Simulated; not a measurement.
# B4Ba4Ca4, r2SCAN: a self-consistent calculation at fixed positions

Program: an electronic-structure code (development build), plane waves with its own PAW datasets. The cell is a known structure type with other elements put in, at an estimated volume. It was generated, and needn't be a real material.

## Input

Lengths are in Å, energies in eV and positions fractional. Keys for the starting density, mixing and convergence are left out.

```yaml
crystal:
  lattice:
    - [7.511155, 0.0, 0.0]
    - [0.0, 4.684931, 0.0]
    - [0.0, 0.0, 7.976347]
  atoms:
    - { symbol: B, position: [0.1807, 0.25, 0.0792] }
    - { symbol: B, position: [0.3193, 0.75, 0.5792] }
    - { symbol: B, position: [0.6807, 0.25, 0.4208] }
    - { symbol: B, position: [0.8193, 0.75, 0.9208] }
    - { symbol: Ba, position: [0.2947, 0.25, 0.4063] }
    - { symbol: Ba, position: [0.2053, 0.75, 0.9063] }
    - { symbol: Ba, position: [0.7947, 0.25, 0.0937] }
    - { symbol: Ba, position: [0.7053, 0.75, 0.5937] }
    - { symbol: Ca, position: [0.0062, 0.25, 0.6994] }
    - { symbol: Ca, position: [0.4938, 0.75, 0.1994] }
    - { symbol: Ca, position: [0.5062, 0.25, 0.8006] }
    - { symbol: Ca, position: [0.9938, 0.75, 0.3006] }
kpoints:
  mp_grid: { grid: [3, 4, 3], shift: [0.0, 0.5, 0.5] }
magnetization:
  spin_polarized: false
scf:
  occupations: { method: fermi_dirac, width: 0.0588 }
  lower_state_search: "off"
hamiltonian:
  pseudopotentials: { kind: paw }
  xc: r2scan
basis:
  ecutwfc: 500
```

## Result

- Free energy: -31761.5056 eV per cell, -2646.7921 eV per atom (its zero depends on the PAW datasets)
- Energy extrapolated to zero smearing: -31761.4528 eV per cell
- Valence electrons: 92
- k-points at the start of the run: 8
- Spin: not polarised

Electrons near each atom are the smooth valence density's integral over a sphere (radii in Å: B 1.15, Ba 1.40, Ca 1.40). The spheres may overlap, only waves up to 11 Å⁻¹ are summed, and the values aren't ionic charges.

| Atom | Electrons |
|---|---|
| B 1 | 2.40 |
| B 2 | 2.40 |
| B 3 | 2.40 |
| B 4 | 2.40 |
| Ba 5 | 7.60 |
| Ba 6 | 7.60 |
| Ba 7 | 7.60 |
| Ba 8 | 7.60 |
| Ca 9 | 8.47 |
| Ca 10 | 8.47 |
| Ca 11 | 8.47 |
| Ca 12 | 8.47 |

Long-wave Fourier components of the smooth valence density, as its integral over the cell times exp(-iG·r), in electrons:

| h k l | d, Å | Re | Im |
|---|---|---|---|
| 1 0 1 | 5.468 | 0.25 | 0.00 |
| 1 0 -1 | 5.468 | 0.25 | 0.00 |
| 0 1 1 | 4.040 | 10.4 | 0.00 |
| 0 1 -1 | 4.040 | -10.4 | 0.00 |
| 0 0 2 | 3.988 | -9.49 | 0.00 |
| 2 0 0 | 3.756 | 4.54 | 0.00 |
| 1 1 1 | 3.558 | 8.86 | 0.00 |
| 1 1 -1 | 3.558 | 8.86 | 0.00 |
| 1 -1 1 | 3.558 | -8.86 | 0.00 |
| 1 -1 -1 | 3.558 | -8.86 | 0.00 |
| 1 0 2 | 3.522 | 9.66 | 0.00 |
| 1 0 -2 | 3.522 | -9.66 | 0.00 |
| 2 0 1 | 3.398 | 4.30 | 0.00 |
| 2 0 -1 | 3.398 | -4.30 | 0.00 |

This state isn't known to be the ground state.
